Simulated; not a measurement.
# Pt2Zn2, PBE: a self-consistent calculation at fixed positions

Program: an electronic-structure code (development build), plane waves with its own PAW datasets. The cell is strained, with displaced atoms. It was generated, and needn't be a real material.

## Input

Lengths are in Å, energies in eV and positions fractional. Keys for the starting density, mixing and convergence are left out.

```yaml
crystal:
  lattice:
    - [5.535526, -0.093167, -0.019166]
    - [-0.046583, 2.748724, -0.059787]
    - [-0.011745, -0.073273, 3.474282]
  atoms:
    - { symbol: Pt, position: [0.977177, 0.972673, 0.048647] }
    - { symbol: Pt, position: [0.496522, 0.037347, 0.027312] }
    - { symbol: Zn, position: [0.240264, 0.478125, 0.493876] }
    - { symbol: Zn, position: [0.74955, 0.501186, 0.486271] }
kpoints:
  mp_grid: { grid: [3, 7, 5], shift: [0.0, 0.5, 0.0] }
magnetization:
  spin_polarized: false
scf:
  occupations: { method: fermi_dirac }
  lower_state_search: "off"
hamiltonian:
  pseudopotentials: { kind: paw }
  xc: pbe
basis:
  ecutwfc: 420
```

## Result

- Free energy: -31685.4118 eV per cell, -7921.3530 eV per atom (its zero depends on the PAW datasets)
- Energy extrapolated to zero smearing: -31685.3954 eV per cell
- Valence electrons: 60
- k-points at the start of the run: 53
- Spin: not polarised

Electrons near each atom are the smooth valence density's integral over a sphere (radii in Å: Pt 1.40, Zn 1.40). The spheres may overlap, only waves up to 11 Å⁻¹ are summed, and the values aren't ionic charges.

| Atom | Electrons |
|---|---|
| Pt 1 | 17.33 |
| Pt 2 | 17.27 |
| Zn 3 | 11.75 |
| Zn 4 | 11.99 |

Long-wave Fourier components of the smooth valence density, as its integral over the cell times exp(-iG·r), in electrons:

| h k l | d, Å | Re | Im |
|---|---|---|---|
| 1 0 0 | 5.533 | 0.46 | 1.88 |
| 0 0 1 | 3.472 | 5.62 | -6.96 |
| 1 0 -1 | 2.951 | -1.76 | 2.62 |
| 1 0 1 | 2.930 | -0.11 | -0.15 |
| 2 0 0 | 2.767 | 3.60 | 2.26 |
| 0 1 0 | 2.746 | 3.53 | -1.67 |
| 1 -1 0 | 2.494 | 0.95 | -2.54 |
| 1 1 0 | 2.427 | -1.73 | 4.35 |
| 0 1 -1 | 2.200 | 27.7 | 2.99 |
| 2 0 -1 | 2.172 | 26.7 | 5.65 |
| 2 0 1 | 2.155 | 27.7 | 0.64 |
| 0 1 1 | 2.110 | 26.4 | -1.99 |
| 1 -1 1 | 2.060 | -1.23 | -2.78 |
| 1 1 -1 | 2.029 | 0.40 | 4.12 |

This state isn't known to be the ground state.
